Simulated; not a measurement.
# Ni2Cl2O2, PBEsol with spin-orbit coupling: a self-consistent calculation at fixed positions

Program: an electronic-structure code (development build), plane waves with its own PAW datasets. The cell is a known structure type with other elements put in, at an estimated volume. It was generated, and needn't be a real material.

## Input

Lengths are in Å, energies in eV and positions fractional. Keys for the starting density, mixing and convergence are left out.

```yaml
crystal:
  lattice:
    - [3.72526873, 0.0, 0.0]
    - [0.0, 7.59954717, 0.0]
    - [0.0, 0.0, 3.2782366]
  atoms:
    - { symbol: Ni, position: [0.0, 0.097, 0.5], spin: 2, spin_axis: [0.0, 0.0, 1.0] }
    - { symbol: Ni, position: [0.5, 0.903, 0.0], spin: -2, spin_axis: [0.0, 0.0, 1.0] }
    - { symbol: Cl, position: [0.0, 0.305, 0.0] }
    - { symbol: Cl, position: [0.5, 0.695, 0.5] }
    - { symbol: O, position: [0.0, 0.917, 0.0] }
    - { symbol: O, position: [0.5, 0.083, 0.5] }
kpoints:
  mp_grid: { grid: [5, 3, 6], shift: [0.5, 0.0, 0.5] }
magnetization:
  noncollinear: true
  spin_orbit: true
scf:
  occupations: { method: fermi_dirac }
hamiltonian:
  pseudopotentials: { kind: paw_fr }
  xc: pbesol
basis:
  ecutwfc: 420
```

## Result

- Free energy: -14852.1424 eV per cell, -2475.3571 eV per atom (its zero depends on the PAW datasets)
- Energy extrapolated to zero smearing: -14852.0835 eV per cell
- Valence electrons: 62
- k-points at the start of the run: 30
- Spin: spinor wavefunctions
- Total spin moment of the cell: about (0.0, 0.0, 0.0) μB

Electrons near each atom are the smooth valence density's integral over a sphere (radii in Å: Ni 1.38, Cl 1.28, O 0.95). The spheres may overlap, only waves up to 11 Å⁻¹ are summed, and the values aren't ionic charges. The spin moments are the program's own, under a smooth weight round each atom that overlaps its neighbours', so an atom can show some of a neighbour's spin and they needn't add up to the total.

| Atom | Electrons | Spin moment (x, y, z), μB |
|---|---|---|
| Ni 1 | 18.18 | 0.00, 0.00, 0.75 |
| Ni 2 | 18.18 | 0.00, 0.00, -0.75 |
| Cl 3 | 6.17 | 0.00, 0.00, 0.12 |
| Cl 4 | 6.17 | 0.00, 0.00, -0.12 |
| O 5 | 5.60 | 0.00, 0.00, -0.05 |
| O 6 | 5.60 | 0.00, 0.00, 0.05 |

Long-wave Fourier components of the smooth valence density, as its integral over the cell times exp(-iG·r), in electrons:

| h k l | d, Å | Re | Im |
|---|---|---|---|
| 0 1 0 | 7.599 | 33.5 | 0.00 |
| 0 2 0 | 3.800 | 8.08 | 0.00 |
| 1 1 0 | 3.345 | 0.00 | -18.8 |
| 1 -1 0 | 3.345 | 0.00 | 18.8 |
| 0 1 1 | 3.010 | 0.00 | 13.2 |
| 0 1 -1 | 3.010 | 0.00 | 13.2 |
| 1 2 0 | 2.660 | 0.00 | -13.3 |
| 1 -2 0 | 2.660 | 0.00 | 13.3 |
| 0 3 0 | 2.533 | -1.80 | 0.00 |
| 0 2 1 | 2.482 | 0.00 | 32.5 |
| 0 2 -1 | 2.482 | 0.00 | 32.5 |
| 1 0 1 | 2.461 | -11.8 | 0.00 |
| 1 0 -1 | 2.461 | -11.8 | 0.00 |
| 1 1 1 | 2.341 | -14.5 | 0.00 |

This state isn't known to be the ground state.
